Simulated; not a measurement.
# V4Zr2, a composed functional: a self-consistent calculation at fixed positions

Program: an electronic-structure code (development build), plane waves with its own PAW datasets. The cell matches entry 1527368 of the Crystallography Open Database, at 1.027 times its volume per atom.

## Input

Lengths are in Å, energies in eV and positions fractional. Keys for the starting density, mixing and convergence are left out.

```yaml
crystal:
  lattice:
    - [0.0, 3.758148, 3.758148]
    - [3.758148, 0.0, 3.758148]
    - [3.758148, 3.758148, 0.0]
  atoms:
    - { symbol: V, position: [0.625, 0.625, 0.625] }
    - { symbol: V, position: [0.125, 0.625, 0.625] }
    - { symbol: V, position: [0.625, 0.625, 0.125] }
    - { symbol: V, position: [0.625, 0.125, 0.625] }
    - { symbol: Zr, position: [0.0, 0.0, 0.0] }
    - { symbol: Zr, position: [0.25, 0.25, 0.25] }
kpoints:
  mp_grid: { grid: [4, 4, 4], shift: [0.0, 0.0, 0.0] }
magnetization:
  spin_polarized: false
scf:
  occupations: { method: fermi_dirac }
  lower_state_search: "off"
hamiltonian:
  pseudopotentials: { kind: paw }
  xc: { exchange: r2scan, correlation: pbe }
basis:
  ecutwfc: 500
```

## Result

- Free energy: -20054.9994 eV per cell, -3342.4999 eV per atom (its zero depends on the PAW datasets)
- Energy extrapolated to zero smearing: -20054.7551 eV per cell
- Valence electrons: 76
- k-points at the start of the run: 8
- Spin: not polarised

Electrons near each atom are the smooth valence density's integral over a sphere (radii in Å: V 1.40, Zr 1.40). The spheres may overlap, only waves up to 11 Å⁻¹ are summed, and the values aren't ionic charges.

| Atom | Electrons |
|---|---|
| V 1 | 12.24 |
| V 2 | 12.24 |
| V 3 | 12.24 |
| V 4 | 12.24 |
| Zr 5 | 9.95 |
| Zr 6 | 9.95 |

Long-wave Fourier components of the smooth valence density, as its integral over the cell times exp(-iG·r), in electrons:

| h k l | d, Å | Re | Im |
|---|---|---|---|
| 0 0 1 | 4.340 | -6.30 | 6.30 |
| 0 1 0 | 4.340 | -6.30 | 6.30 |
| 1 0 0 | 4.340 | -6.30 | 6.30 |
| 1 1 1 | 4.340 | -6.30 | -6.30 |
| 1 1 2 | 2.657 | 10.1 | 0.00 |
| 1 2 1 | 2.657 | 10.1 | 0.00 |
| 1 -1 0 | 2.657 | 10.1 | 0.00 |
| 2 1 1 | 2.657 | 10.1 | 0.00 |
| 0 1 -1 | 2.657 | 10.1 | 0.00 |
| 1 0 -1 | 2.657 | 10.1 | 0.00 |
| 1 2 2 | 2.266 | 13.1 | -13.1 |
| 2 1 2 | 2.266 | 13.1 | -13.1 |
| 0 1 2 | 2.266 | 13.1 | 13.1 |
| 0 2 1 | 2.266 | 13.1 | 13.1 |

This state isn't known to be the ground state.
